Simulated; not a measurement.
# Fe4C4O12, PBE +U: a self-consistent calculation at fixed positions

Program: an electronic-structure code (development build), plane waves with its own PAW datasets. The cell matches entry 9000098 of the Crystallography Open Database, at 1.038 times its volume per atom.

## Input

Lengths are in Å, energies in eV and positions fractional. Keys for the starting density, mixing and convergence are left out.

```yaml
crystal:
  lattice:
    - [0.0, 2.74055592, 10.37562553]
    - [-2.37339298, -1.37027796, 10.37562553]
    - [2.37339298, -1.37027796, 10.37562553]
  atoms:
    - { symbol: Fe, position: [0.0, 0.0, 0.0] }
    - { symbol: Fe, position: [0.5, 0.5, 0.5] }
    - { symbol: Fe, position: [0.25, 0.25, 0.25] }
    - { symbol: Fe, position: [0.75, 0.75, 0.75] }
    - { symbol: C, position: [0.125, 0.125, 0.125] }
    - { symbol: C, position: [0.625, 0.625, 0.625] }
    - { symbol: C, position: [0.375, 0.375, 0.375] }
    - { symbol: C, position: [0.875, 0.875, 0.875] }
    - { symbol: O, position: [0.125, 0.8507, 0.3993] }
    - { symbol: O, position: [0.625, 0.3507, 0.8993] }
    - { symbol: O, position: [0.3993, 0.125, 0.8507] }
    - { symbol: O, position: [0.8993, 0.625, 0.3507] }
    - { symbol: O, position: [0.3507, 0.8993, 0.625] }
    - { symbol: O, position: [0.8507, 0.3993, 0.125] }
    - { symbol: O, position: [0.375, 0.6493, 0.1007] }
    - { symbol: O, position: [0.875, 0.1493, 0.6007] }
    - { symbol: O, position: [0.1007, 0.375, 0.6493] }
    - { symbol: O, position: [0.6007, 0.875, 0.1493] }
    - { symbol: O, position: [0.1493, 0.6007, 0.875] }
    - { symbol: O, position: [0.6493, 0.1007, 0.375] }
kpoints:
  mp_grid: { grid: [5, 5, 5], shift: [0.0, 0.0, 0.0] }
magnetization:
  spin_polarized: true
scf:
  occupations: { method: fermi_dirac }
hamiltonian:
  pseudopotentials: { kind: paw }
  xc: pbe
  hubbard:
    projectors: all-electron-ortho-atomic
    sites: [{ species: Fe, l: d, u: 4.84, j: 0.64 }]
basis:
  ecutwfc: 420
```

## Result

- Free energy: -25726.1920 eV per cell, -1286.3096 eV per atom (its zero depends on the PAW datasets)
- Energy extrapolated to zero smearing: -25726.1920 eV per cell
- Valence electrons: 152
- k-points at the start of the run: 63 (the crystal's symmetry wasn't imposed)
- Spin: collinear
- Total spin moment of the cell: about 0.0 μB

Electrons near each atom are the smooth valence density's integral over a sphere (radii in Å: Fe 1.40, C 1.06, O 0.95). The spheres may overlap, only waves up to 11 Å⁻¹ are summed, and the values aren't ionic charges. The spin moments are the program's own, from other spheres that don't overlap.

| Atom | Electrons | Spin moment, μB |
|---|---|---|
| Fe 1 | 15.15 | -3.50 |
| Fe 2 | 15.15 | -3.50 |
| Fe 3 | 15.15 | 3.50 |
| Fe 4 | 15.15 | 3.50 |
| C 5 | 5.77 | 0.00 |
| C 6 | 5.77 | 0.00 |
| C 7 | 5.77 | 0.00 |
| C 8 | 5.77 | 0.00 |
| O 9 | 5.95 | 0.00 |
| O 10 | 5.95 | 0.00 |
| O 11 | 5.95 | 0.00 |
| O 12 | 5.95 | 0.00 |
| O 13 | 5.95 | 0.00 |
| O 14 | 5.95 | 0.00 |
| O 15 | 5.95 | 0.00 |
| O 16 | 5.95 | 0.00 |
| O 17 | 5.95 | 0.00 |
| O 18 | 5.95 | 0.00 |
| O 19 | 5.95 | 0.00 |
| O 20 | 5.95 | 0.00 |

Long-wave Fourier components of the smooth valence density, as its integral over the cell times exp(-iG·r), in electrons:

| h k l | d, Å | Re | Im |
|---|---|---|---|
| 1 0 1 | 3.974 | -0.06 | 0.00 |
| 1 1 0 | 3.974 | 0.06 | 0.00 |
| 1 1 2 | 3.635 | 26.0 | 0.00 |
| 1 2 1 | 3.635 | 26.0 | 0.00 |
| 2 1 1 | 3.635 | 26.2 | 0.00 |
| 3 2 3 | 2.826 | 63.1 | 0.00 |
| 3 3 2 | 2.826 | 63.1 | 0.00 |
| 2 3 3 | 2.826 | 62.7 | 0.00 |
| 4 4 4 | 2.594 | -13.4 | 0.00 |
| 3 3 4 | 2.482 | -0.09 | 0.00 |
| 3 4 3 | 2.482 | 0.09 | 0.00 |
| 0 1 -1 | 2.373 | 25.8 | 0.00 |
| 1 0 -1 | 2.373 | 26.0 | 0.00 |
| 1 -1 0 | 2.373 | 26.0 | 0.00 |

This state isn't known to be the ground state.
